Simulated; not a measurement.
# FeCuN2, ωPBEh: a self-consistent calculation at fixed positions

Program: an electronic-structure code (development build), plane waves with its own PAW datasets. The cell is a known structure type with other elements put in, at an estimated volume. It was generated, and needn't be a real material.

## Input

Lengths are in Å, energies in eV and positions fractional. Keys for the starting density, mixing and convergence are left out.

```yaml
crystal:
  lattice:
    - [3.036733, 0.0, 0.0]
    - [-1.518367, 2.62989, 0.0]
    - [0.0, -1.753257, 5.650466]
  atoms:
    - { symbol: Fe, position: [0.5, 0.0, 0.5], spin: 4.0 }
    - { symbol: Cu, position: [0.0, 0.0, 0.0], spin: 1.0 }
    - { symbol: "N", position: [0.111, 0.222, 0.333] }
    - { symbol: "N", position: [0.889, 0.778, 0.667] }
kpoints:
  mp_grid: { grid: [7, 7, 3], shift: [0, 0, 0] }
magnetization:
  spin_polarized: true
scf:
  occupations: { method: fermi_dirac, width: 0.0522 }
hamiltonian:
  pseudopotentials: { kind: paw }
  xc: wpbeh
basis:
  ecutwfc: 420
```

## Result

- Free energy: -11869.8115 eV per cell, -2967.4529 eV per atom (its zero depends on the PAW datasets)
- Energy extrapolated to zero smearing: -11869.8106 eV per cell
- Valence electrons: 45
- k-points at the start of the run: 44
- Spin: collinear
- Total spin moment of the cell: about 3.0 μB

Electrons near each atom are the smooth valence density's integral over a sphere (radii in Å: Fe 1.40, Cu 1.40, N 1.02). The spheres may overlap, only waves up to 11 Å⁻¹ are summed, and the values aren't ionic charges. The spin moments are the program's own, from other spheres that don't overlap.

| Atom | Electrons | Spin moment, μB |
|---|---|---|
| Fe 1 | 16.33 | 3.15 |
| Cu 2 | 18.86 | -0.07 |
| N 3 | 4.88 | -0.15 |
| N 4 | 4.88 | -0.15 |

Long-wave Fourier components of the smooth valence density, as its integral over the cell times exp(-iG·r), in electrons:

| h k l | d, Å | Re | Im |
|---|---|---|---|
| 0 0 1 | 5.651 | -1.23 | 0.00 |
| 0 0 2 | 2.825 | 21.7 | 0.00 |
| 0 1 -1 | 2.599 | 7.91 | 0.00 |
| 1 0 0 | 2.599 | 7.91 | 0.00 |
| 1 -1 0 | 2.599 | 7.91 | 0.00 |
| 0 1 0 | 2.512 | 24.3 | 0.00 |
| 1 0 -1 | 2.512 | 24.3 | 0.00 |
| 1 -1 1 | 2.512 | 24.3 | 0.00 |
| 0 1 -2 | 2.235 | 16.9 | 0.00 |
| 1 0 1 | 2.235 | 16.9 | 0.00 |
| 1 -1 -1 | 2.235 | 16.9 | 0.00 |
| 1 0 -2 | 2.078 | -0.91 | 0.00 |
| 0 1 1 | 2.078 | -0.91 | 0.00 |
| 1 -1 2 | 2.078 | -0.91 | 0.00 |

This state isn't known to be the ground state. A hybrid can settle in a wrong state on a partly filled d or f shell, so these values are doubtful.
